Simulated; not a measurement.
# V2O2Si2, HSE06: a self-consistent calculation at fixed positions

Program: an electronic-structure code (development build), plane waves with its own PAW datasets. The cell is a known structure type with other elements put in, at an estimated volume. It was generated, and needn't be a real material.

## Input

Lengths are in Å, energies in eV and positions fractional. Keys for the starting density, mixing and convergence are left out.

```yaml
crystal:
  lattice:
    - [3.38649524, 0.0, 0.0]
    - [0.0, 3.38649524, 0.0]
    - [0.0, 0.0, 7.62923466]
  atoms:
    - { symbol: V, position: [0.0, 0.5, 0.27], spin: 2.0 }
    - { symbol: V, position: [0.5, 0.0, 0.73], spin: -2.0 }
    - { symbol: O, position: [0.0, 0.5, 0.625], spin: 0.0 }
    - { symbol: O, position: [0.5, 0.0, 0.375], spin: 0.0 }
    - { symbol: Si, position: [0.0, 0.0, 0.0], spin: 0.0 }
    - { symbol: Si, position: [0.5, 0.5, 0.0], spin: 0.0 }
kpoints:
  mp_grid: { grid: [5, 5, 3], shift: [0, 0, 0] }
magnetization:
  spin_polarized: true
scf:
  occupations: { method: fermi_dirac, width: 0.0106 }
hamiltonian:
  pseudopotentials: { kind: paw }
  xc: hse06
basis:
  ecutwfc: 420
```

## Result

- Free energy: -8226.4984 eV per cell, -1371.0831 eV per atom (its zero depends on the PAW datasets)
- Energy extrapolated to zero smearing: -8226.4984 eV per cell
- Valence electrons: 46
- k-points at the start of the run: 12
- Spin: collinear
- Total spin moment of the cell: about -0.1 μB

Electrons near each atom are the smooth valence density's integral over a sphere (radii in Å: V 1.40, O 0.95, Si 1.40). The spheres may overlap, only waves up to 11 Å⁻¹ are summed, and the values aren't ionic charges. The spin moments are the program's own, from other spheres that don't overlap.

| Atom | Electrons | Spin moment, μB |
|---|---|---|
| V 1 | 11.61 | 1.92 |
| V 2 | 11.61 | -1.95 |
| O 3 | 5.45 | 0.14 |
| O 4 | 5.45 | -0.13 |
| Si 5 | 3.75 | -0.03 |
| Si 6 | 3.76 | 0.00 |

Long-wave Fourier components of the smooth valence density, as its integral over the cell times exp(-iG·r), in electrons:

| h k l | d, Å | Re | Im |
|---|---|---|---|
| 0 0 1 | 7.629 | -4.64 | 0.00 |
| 0 0 2 | 3.815 | -14.8 | -0.01 |
| 0 1 1 | 3.095 | -0.01 | 10.2 |
| 0 1 -1 | 3.095 | -0.01 | -10.2 |
| 1 0 1 | 3.095 | 0.00 | -10.2 |
| 1 0 -1 | 3.095 | 0.00 | 10.2 |
| 0 0 3 | 2.543 | 11.7 | -0.01 |
| 0 1 2 | 2.533 | -0.01 | 4.50 |
| 0 1 -2 | 2.533 | -0.01 | -4.50 |
| 1 0 2 | 2.533 | 0.00 | -4.50 |
| 1 0 -2 | 2.533 | 0.00 | 4.50 |
| 1 1 0 | 2.395 | -20.3 | 0.00 |
| 1 -1 0 | 2.395 | -20.3 | 0.00 |
| 1 1 1 | 2.285 | 7.05 | 0.00 |

This state isn't known to be the ground state. A hybrid can settle in a wrong state on a partly filled d or f shell, so these values are doubtful.
